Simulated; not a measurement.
# Pd10Ge6, PBE: a self-consistent calculation at fixed positions

Program: an electronic-structure code (development build), plane waves with its own PAW datasets. The cell is a slab in vacuum. It was generated, and needn't be a real material.

## Input

Lengths are in Å, energies in eV and positions fractional. Keys for the starting density, mixing and convergence are left out.

```yaml
crystal:
  lattice:
    - [4.208965, 0.0, 0.0]
    - [0.181795, -5.109851, 0.0]
    - [0.0, 0.0, 22.897779]
  atoms:
    - { symbol: Pd, position: [0.951478, 0.061013, 0.08531] }
    - { symbol: Pd, position: [0.910447, 0.790226, 0.338585] }
    - { symbol: Pd, position: [0.902651, 0.380369, 0.330356] }
    - { symbol: Pd, position: [0.954146, 0.57503, 0.116886] }
    - { symbol: Ge, position: [0.446489, 0.31201, 0.048706] }
    - { symbol: Ge, position: [0.398424, 0.58561, 0.367913] }
    - { symbol: Ge, position: [0.490084, 0.105973, 0.273004] }
    - { symbol: Ge, position: [0.437387, 0.797676, 0.12972] }
    - { symbol: Pd, position: [0.840192, 0.389304, 0.438459] }
    - { symbol: Pd, position: [0.905426, 0.952807, 0.21046] }
    - { symbol: Pd, position: [0.481075, 0.278475, 0.161981] }
    - { symbol: Pd, position: [0.49383, 0.60917, 0.248696] }
    - { symbol: Pd, position: [0.398433, 0.052112, 0.3796] }
    - { symbol: Pd, position: [0.524832, 0.827983, 0.018169] }
    - { symbol: Ge, position: [0.890087, 0.881447, 0.439294] }
    - { symbol: Ge, position: [0.964154, 0.421791, 0.195886] }
kpoints:
  mp_grid: { grid: [4, 4, 1], shift: [0.5, 0.0, 0.0] }
magnetization:
  spin_polarized: false
scf:
  occupations: { method: fermi_dirac }
  lower_state_search: "off"
hamiltonian:
  pseudopotentials: { kind: paw }
  xc: pbe
basis:
  ecutwfc: 420
```

## Result

- Free energy: -95494.8383 eV per cell, -5968.4274 eV per atom (its zero depends on the PAW datasets)
- Energy extrapolated to zero smearing: -95494.7075 eV per cell
- Valence electrons: 264
- k-points at the start of the run: 8
- Spin: not polarised

Electrons near each atom are the smooth valence density's integral over a sphere (radii in Å: Pd 1.40, Ge 1.40). The spheres may overlap, only waves up to 11 Å⁻¹ are summed, and the values aren't ionic charges.

| Atom | Electrons |
|---|---|
| Pd 1 | 17.48 |
| Pd 2 | 18.08 |
| Pd 3 | 18.00 |
| Pd 4 | 18.04 |
| Ge 5 | 12.86 |
| Ge 6 | 13.36 |
| Ge 7 | 13.17 |
| Ge 8 | 13.25 |
| Pd 9 | 17.33 |
| Pd 10 | 17.51 |
| Pd 11 | 17.80 |
| Pd 12 | 17.55 |
| Pd 13 | 17.57 |
| Pd 14 | 17.18 |
| Ge 15 | 13.01 |
| Ge 16 | 14.28 |

Long-wave Fourier components of the smooth valence density, as its integral over the cell times exp(-iG·r), in electrons:

| h k l | d, Å | Re | Im |
|---|---|---|---|
| 0 0 1 | 22.898 | 15.8 | -180 |
| 0 0 2 | 11.449 | -21.5 | -3.91 |
| 0 0 3 | 7.633 | 11.5 | -57.0 |
| 0 0 4 | 5.724 | -33.4 | -0.89 |
| 0 1 0 | 5.110 | -0.37 | 5.03 |
| 0 1 1 | 4.987 | 7.71 | 7.27 |
| 0 1 -1 | 4.987 | 6.25 | -4.23 |
| 0 1 2 | 4.666 | 4.75 | 2.57 |
| 0 1 -2 | 4.666 | 18.3 | 3.40 |
| 0 0 5 | 4.580 | 17.4 | -2.73 |
| 0 1 3 | 4.246 | 8.11 | 7.43 |
| 0 1 -3 | 4.246 | 10.0 | 17.2 |
| 1 0 0 | 4.206 | -5.02 | 29.9 |
| 1 0 1 | 4.137 | -2.99 | -10.8 |

This state isn't known to be the ground state.
